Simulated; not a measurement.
# Be4Ca2N4, r2SCAN0: a self-consistent calculation at fixed positions

Program: an electronic-structure code (development build), plane waves with its own PAW datasets. The cell is a known structure type with other elements put in, at an estimated volume. It was generated, and needn't be a real material.

## Input

Lengths are in Å, energies in eV and positions fractional. Keys for the starting density, mixing and convergence are left out.

```yaml
crystal:
  lattice:
    - [-2.694738, 2.694738, 3.619906]
    - [2.694738, -2.694738, 3.619906]
    - [2.694738, 2.694738, -3.619906]
  atoms:
    - { symbol: Be, position: [0.872, 0.372, 0.244] }
    - { symbol: Be, position: [0.372, 0.128, 0.5] }
    - { symbol: Be, position: [0.128, 0.628, 0.756] }
    - { symbol: Be, position: [0.628, 0.872, 0.5] }
    - { symbol: Ca, position: [0.25, 0.25, 0.0] }
    - { symbol: Ca, position: [0.75, 0.75, 0.0] }
    - { symbol: "N", position: [0.333, 0.833, 0.166] }
    - { symbol: "N", position: [0.833, 0.667, 0.5] }
    - { symbol: "N", position: [0.667, 0.167, 0.834] }
    - { symbol: "N", position: [0.167, 0.333, 0.5] }
kpoints:
  mp_grid: { grid: [3, 3, 3], shift: [0, 0, 0] }
magnetization:
  spin_polarized: false
scf:
  occupations: { method: fermi_dirac }
hamiltonian:
  pseudopotentials: { kind: paw }
  xc: r2scan0
basis:
  ecutwfc: 500
```

## Result

The hybrid ran on the mesh above. Its free energy and density were then corrected to a 4×4×5 mesh, by adding the change that an r2SCAN run showed between the two meshes.

- Free energy: -5566.8678 eV per cell, -556.6868 eV per atom (its zero depends on the PAW datasets)
- Valence electrons: 48
- k-points at the start of the run: 6
- Spin: not polarised

Electrons near each atom are the smooth valence density's integral over a sphere (radii in Å: Be 1.31, Ca 1.40, N 1.02). The spheres may overlap, only waves up to 11 Å⁻¹ are summed, and the values aren't ionic charges.

| Atom | Electrons |
|---|---|
| Be 1 | 4.40 |
| Be 2 | 4.40 |
| Be 3 | 4.40 |
| Be 4 | 4.40 |
| Ca 5 | 8.47 |
| Ca 6 | 8.47 |
| N 7 | 5.20 |
| N 8 | 5.20 |
| N 9 | 5.20 |
| N 10 | 5.20 |

Long-wave Fourier components of the smooth valence density, as its integral over the cell times exp(-iG·r), in electrons:

| h k l | d, Å | Re | Im |
|---|---|---|---|
| 0 0 1 | 3.811 | 7.53 | 0.00 |
| 1 -1 0 | 3.811 | 7.53 | 0.00 |
| 1 1 -1 | 3.620 | 7.01 | 0.00 |
| 1 -1 1 | 2.695 | 3.55 | 0.00 |
| 1 -1 -1 | 2.695 | 3.55 | 0.00 |
| 0 2 -1 | 2.625 | -13.9 | 0.00 |
| 1 1 0 | 2.625 | -13.9 | 0.00 |
| 1 1 -2 | 2.625 | -13.9 | 0.00 |
| 2 0 -1 | 2.625 | -13.9 | 0.00 |
| 2 -1 -1 | 2.287 | -7.37 | 0.00 |
| 0 1 1 | 2.287 | 7.37 | 0.00 |
| 0 1 -2 | 2.287 | -7.37 | 0.00 |
| 1 0 1 | 2.287 | -7.37 | 0.00 |
| 1 0 -2 | 2.287 | 7.37 | 0.00 |

This state isn't known to be the ground state.
